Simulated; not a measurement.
# Yb4Zn4Sn4, r2SCAN: a self-consistent calculation at fixed positions

Program: an electronic-structure code (development build), plane waves with its own PAW datasets. The cell is a slab in vacuum. It was generated, and needn't be a real material.

## Input

Lengths are in Å, energies in eV and positions fractional. Keys for the starting density, mixing and convergence are left out.

```yaml
crystal:
  lattice:
    - [7.430534, 0.0, 0.0]
    - [-0.122566, -4.681533, 0.0]
    - [0.0, 0.0, 23.84012511]
  atoms:
    - { symbol: Yb, position: [0.256086, 0.268547, 0.41532805] }
    - { symbol: Yb, position: [0.260908, 0.762798, 0.58831299] }
    - { symbol: Yb, position: [0.763659, 0.25071, 0.41630835] }
    - { symbol: Yb, position: [0.777155, 0.74226, 0.58246827] }
    - { symbol: Zn, position: [0.071302, 0.754116, 0.472685] }
    - { symbol: Zn, position: [0.081977, 0.272523, 0.6399715] }
    - { symbol: Zn, position: [0.567477, 0.728048, 0.35654175] }
    - { symbol: Zn, position: [0.577039, 0.247474, 0.52844304] }
    - { symbol: Sn, position: [0.489017, 0.750529, 0.47533335] }
    - { symbol: Sn, position: [0.499536, 0.259652, 0.64345825] }
    - { symbol: Sn, position: [0.972994, 0.745583, 0.36165506] }
    - { symbol: Sn, position: [0.989438, 0.253428, 0.52773201] }
kpoints:
  mp_grid: { grid: [3, 4, 1], shift: [0.0, 0.5, 0.0] }
magnetization:
  spin_polarized: false
scf:
  occupations: { method: fermi_dirac, width: 0.084 }
  lower_state_search: standard
hamiltonian:
  pseudopotentials: { kind: paw }
  xc: r2scan
efield:
  axis: 3
  dipole_correction: true
basis:
  ecutwfc: 500
```

## Result

- Free energy: -92682.0299 eV per cell, -7723.5025 eV per atom (its zero depends on the PAW datasets)
- Energy extrapolated to zero smearing: -92681.8307 eV per cell
- Valence electrons: 200
- k-points at the start of the run: 6
- Spin: not polarised

Electrons near each atom are the smooth valence density's integral over a sphere (radii in Å: Yb 1.40, Zn 1.40, Sn 1.40). The spheres may overlap, only waves up to 11 Å⁻¹ are summed, and the values aren't ionic charges.

| Atom | Electrons |
|---|---|
| Yb 1 | 21.97 |
| Yb 2 | 22.02 |
| Yb 3 | 22.03 |
| Yb 4 | 21.98 |
| Zn 5 | 11.28 |
| Zn 6 | 11.04 |
| Zn 7 | 10.98 |
| Zn 8 | 11.27 |
| Sn 9 | 12.36 |
| Sn 10 | 12.18 |
| Sn 11 | 12.25 |
| Sn 12 | 12.40 |

Long-wave Fourier components of the smooth valence density, as the integral over the cell of the density times exp(-iG·r), in electrons:

| h k l | d, Å | Re | Im |
|---|---|---|---|
| 0 0 1 | 23.840 | -165 | 0.77 |
| 0 0 2 | 11.920 | 82.1 | -0.89 |
| 0 0 3 | 7.947 | 3.00 | 0.32 |
| 1 0 0 | 7.428 | 2.87 | 1.19 |
| 1 0 1 | 7.092 | 4.99 | -4.01 |
| 1 0 -1 | 7.092 | -11.2 | 1.61 |
| 1 0 2 | 6.304 | -5.55 | 4.06 |
| 1 0 -2 | 6.304 | 11.7 | -1.34 |
| 0 0 4 | 5.960 | -51.3 | 0.37 |
| 1 0 3 | 5.426 | -1.41 | -1.46 |
| 1 0 -3 | 5.426 | -1.46 | -2.20 |
| 0 0 5 | 4.768 | 54.6 | -0.66 |
| 0 1 0 | 4.681 | -5.42 | 0.09 |
| 1 0 4 | 4.649 | 10.4 | -1.44 |

This state isn't known to be the ground state.
